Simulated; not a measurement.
# HgSnMn2S4, r2SCAN: a self-consistent calculation at fixed positions

Program: an electronic-structure code (development build), plane waves with its own PAW datasets. The cell is a known structure type with other elements put in, at an estimated volume. It was generated, and needn't be a real material.

## Input

Lengths are in Å, energies in eV and positions fractional. Keys for the starting density, mixing and convergence are left out.

```yaml
crystal:
  lattice:
    - [0.0, 5.5332592, 0.0]
    - [5.5332592, 0.0, 0.0]
    - [2.7666291, 2.7666291, -5.38470876]
  atoms:
    - { symbol: Hg, position: [0.0, 0.0, 0.0] }
    - { symbol: Sn, position: [0.5, 0.5, 0.0] }
    - { symbol: Mn, position: [0.25, 0.75, 0.5] }
    - { symbol: Mn, position: [0.75, 0.25, 0.5] }
    - { symbol: S, position: [0.60342, 0.60342, 0.27356] }
    - { symbol: S, position: [0.39658, 0.87698, 0.72644] }
    - { symbol: S, position: [0.12302, 0.12302, 0.27356] }
    - { symbol: S, position: [0.87698, 0.39658, 0.72644] }
kpoints:
  mp_grid: { grid: [4, 4, 4], shift: [0.0, 0.0, 0.5] }
magnetization:
  spin_polarized: false
scf:
  occupations: { method: fermi_dirac }
  lower_state_search: "off"
hamiltonian:
  pseudopotentials: { kind: paw }
  xc: r2scan
basis:
  ecutwfc: 500
```

## Result

- Free energy: -31296.3803 eV per cell, -3912.0475 eV per atom (its zero depends on the PAW datasets)
- Energy extrapolated to zero smearing: -31296.2338 eV per cell
- Valence electrons: 88
- k-points at the start of the run: 11
- Spin: not polarised

Electrons near each atom are the smooth valence density's integral over a sphere (radii in Å: Hg 1.40, Sn 1.40, Mn 1.40, S 1.32). The spheres may overlap, only waves up to 11 Å⁻¹ are summed, and the values aren't ionic charges.

| Atom | Electrons |
|---|---|
| Hg 1 | 18.70 |
| Sn 2 | 12.49 |
| Mn 3 | 14.63 |
| Mn 4 | 14.63 |
| S 5 | 5.54 |
| S 6 | 5.54 |
| S 7 | 5.54 |
| S 8 | 5.54 |

Long-wave Fourier components of the smooth valence density, as its integral over the cell times exp(-iG·r), in electrons:

| h k l | d, Å | Re | Im |
|---|---|---|---|
| 0 0 1 | 5.385 | -0.79 | 0.00 |
| 0 1 0 | 4.922 | 4.82 | 0.00 |
| 1 0 0 | 4.922 | 4.82 | 0.00 |
| 0 1 1 | 4.922 | 4.82 | 0.00 |
| 1 0 1 | 4.922 | 4.82 | 0.00 |
| 1 -1 0 | 3.913 | 0.91 | 0.00 |
| 1 1 1 | 3.913 | 0.91 | 0.00 |
| 1 1 0 | 3.165 | 43.0 | -11.3 |
| 1 -1 1 | 3.165 | 43.0 | -11.3 |
| 1 -1 -1 | 3.165 | 43.0 | 11.3 |
| 1 1 2 | 3.165 | 43.0 | 11.3 |
| 0 1 2 | 3.011 | 5.00 | 0.00 |
| 1 0 2 | 3.011 | 5.00 | 0.00 |
| 0 1 -1 | 3.011 | 5.00 | 0.00 |

This state isn't known to be the ground state.
